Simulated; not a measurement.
# Sc4Au3PdSi4, PBE: a self-consistent calculation at fixed positions

Program: an electronic-structure code (development build), plane waves with its own PAW datasets. The cell is a crystal's, with a point defect. It was generated, and needn't be a real material.

## Input

Lengths are in Å, energies in eV and positions fractional. Keys for the starting density, mixing and convergence are left out.

```yaml
crystal:
  lattice:
    - [6.335258, 3.488051, -0.013829]
    - [-2.167574, 3.584737, -0.009263]
    - [-0.003688, -0.019404, 6.970074]
  atoms:
    - { symbol: Sc, position: [0.035641, 0.967291, 0.483825] }
    - { symbol: Sc, position: [0.500303, 0.412136, 0.531486] }
    - { symbol: Au, position: [0.345166, 0.029199, 0.243069] }
    - { symbol: Au, position: [0.821743, 0.433551, 0.224283] }
    - { symbol: Au, position: [0.351877, 0.015812, 0.798892] }
    - { symbol: Pd, position: [0.840047, 0.458496, 0.754961] }
    - { symbol: Sc, position: [0.992546, 0.004456, 0.996655] }
    - { symbol: Sc, position: [0.50091, 0.509686, 0.932914] }
    - { symbol: Si, position: [0.171492, 0.510452, 0.275583] }
    - { symbol: Si, position: [0.64569, 0.996123, 0.277158] }
    - { symbol: Si, position: [0.146363, 0.530778, 0.703946] }
    - { symbol: Si, position: [0.632451, 0.018241, 0.675221] }
kpoints:
  mp_grid: { grid: [3, 4, 3], shift: [0.0, 0.0, 0.0] }
magnetization:
  spin_polarized: false
scf:
  occupations: { method: fermi_dirac }
  lower_state_search: "off"
hamiltonian:
  pseudopotentials: { kind: paw }
  xc: pbe
basis:
  ecutwfc: 420
```

## Result

- Free energy: -57512.0973 eV per cell, -4792.6748 eV per atom (its zero depends on the PAW datasets)
- Energy extrapolated to zero smearing: -57512.0277 eV per cell
- Valence electrons: 135
- k-points at the start of the run: 19
- Spin: not polarised

Electrons near each atom are the smooth valence density's integral over a sphere (radii in Å: Sc 1.40, Au 1.40, Pd 1.40, Si 1.40). The spheres may overlap, only waves up to 11 Å⁻¹ are summed, and the values aren't ionic charges.

| Atom | Electrons |
|---|---|
| Sc 1 | 9.64 |
| Sc 2 | 10.01 |
| Au 3 | 18.28 |
| Au 4 | 18.12 |
| Au 5 | 18.35 |
| Pd 6 | 17.56 |
| Sc 7 | 9.46 |
| Sc 8 | 9.78 |
| Si 9 | 3.56 |
| Si 10 | 3.96 |
| Si 11 | 3.65 |
| Si 12 | 4.07 |

Long-wave Fourier components of the smooth valence density, as its integral over the cell times exp(-iG·r), in electrons:

| h k l | d, Å | Re | Im |
|---|---|---|---|
| 1 0 0 | 7.226 | -4.62 | -0.69 |
| 0 0 1 | 6.970 | 5.16 | 3.45 |
| 1 0 -1 | 5.026 | -0.56 | 4.82 |
| 1 0 1 | 5.007 | -0.65 | -4.01 |
| 0 1 0 | 4.186 | 2.75 | -15.8 |
| 1 -1 0 | 3.687 | -9.80 | -43.1 |
| 2 0 0 | 3.613 | 3.76 | 39.1 |
| 0 1 -1 | 3.595 | 3.97 | 6.95 |
| 0 1 1 | 3.581 | -0.83 | -5.01 |
| 1 1 0 | 3.560 | 1.65 | -36.3 |
| 0 0 2 | 3.485 | -29.0 | 6.26 |
| 1 -1 1 | 3.262 | -1.83 | 3.14 |
| 1 -1 -1 | 3.257 | -1.82 | -1.35 |
| 2 0 -1 | 3.213 | -0.72 | 3.14 |

This state isn't known to be the ground state.
